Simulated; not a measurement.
# InSbTeSe2, a composed functional: a self-consistent calculation at fixed positions

Program: an electronic-structure code (development build), plane waves with its own PAW datasets. The cell is a crystal's, with a point defect. It was generated, and needn't be a real material.

## Input

Lengths are in Å, energies in eV and positions fractional. Keys for the starting density, mixing and convergence are left out.

```yaml
crystal:
  lattice:
    - [2.08329, 3.634243, -0.000384]
    - [-2.10117, 3.644566, 0.003377]
    - [-0.003032, -2.422137, 10.007477]
  atoms:
    - { symbol: In, position: [0.346373, 0.393182, 0.162603] }
    - { symbol: Sb, position: [0.596517, 0.576506, 0.801512] }
    - { symbol: Te, position: [0.232688, 0.191431, 0.626279] }
    - { symbol: Se, position: [0.807265, 0.787064, 0.345518] }
    - { symbol: Se, position: [0.033768, 0.976185, 0.995666] }
kpoints:
  mp_grid: { grid: [5, 5, 2], shift: [0.5, 0.0, 0.0] }
magnetization:
  spin_polarized: false
scf:
  occupations: { method: fermi_dirac }
  lower_state_search: "off"
hamiltonian:
  pseudopotentials: { kind: paw }
  xc: { exchange: rpbe, correlation: vwn5 }
basis:
  ecutwfc: 420
```

## Result

- Free energy: -30292.1656 eV per cell, -6058.4331 eV per atom (its zero depends on the PAW datasets)
- Energy extrapolated to zero smearing: -30292.1540 eV per cell
- Valence electrons: 76
- k-points at the start of the run: 26
- Spin: not polarised

Electrons near each atom are the smooth valence density's integral over a sphere (radii in Å: In 1.40, Sb 1.40, Te 1.40, Se 1.40). The spheres may overlap, only waves up to 11 Å⁻¹ are summed, and the values aren't ionic charges.

| Atom | Electrons |
|---|---|
| In 1 | 11.23 |
| Sb 2 | 12.94 |
| Te 3 | 14.06 |
| Se 4 | 14.87 |
| Se 5 | 15.03 |

Long-wave Fourier components of the smooth valence density, as its integral over the cell times exp(-iG·r), in electrons:

| h k l | d, Å | Re | Im |
|---|---|---|---|
| 0 0 1 | 10.008 | 6.89 | 1.37 |
| 0 0 2 | 5.004 | -5.74 | -1.13 |
| 1 1 -1 | 3.613 | 0.71 | -6.13 |
| 0 1 0 | 3.610 | 2.97 | 2.82 |
| 1 0 0 | 3.594 | 4.08 | -3.28 |
| 1 1 0 | 3.538 | -3.40 | 0.70 |
| 0 1 -1 | 3.532 | -6.48 | 2.80 |
| 1 0 -1 | 3.520 | -2.13 | 2.67 |
| 0 0 3 | 3.336 | 14.4 | -0.67 |
| 0 1 1 | 3.274 | 8.94 | -1.07 |
| 1 1 -2 | 3.274 | 10.2 | -3.80 |
| 1 0 1 | 3.259 | 8.70 | -8.92 |
| 1 1 1 | 3.114 | 46.1 | 6.59 |
| 0 1 -2 | 3.107 | 45.3 | -3.32 |

This state isn't known to be the ground state.
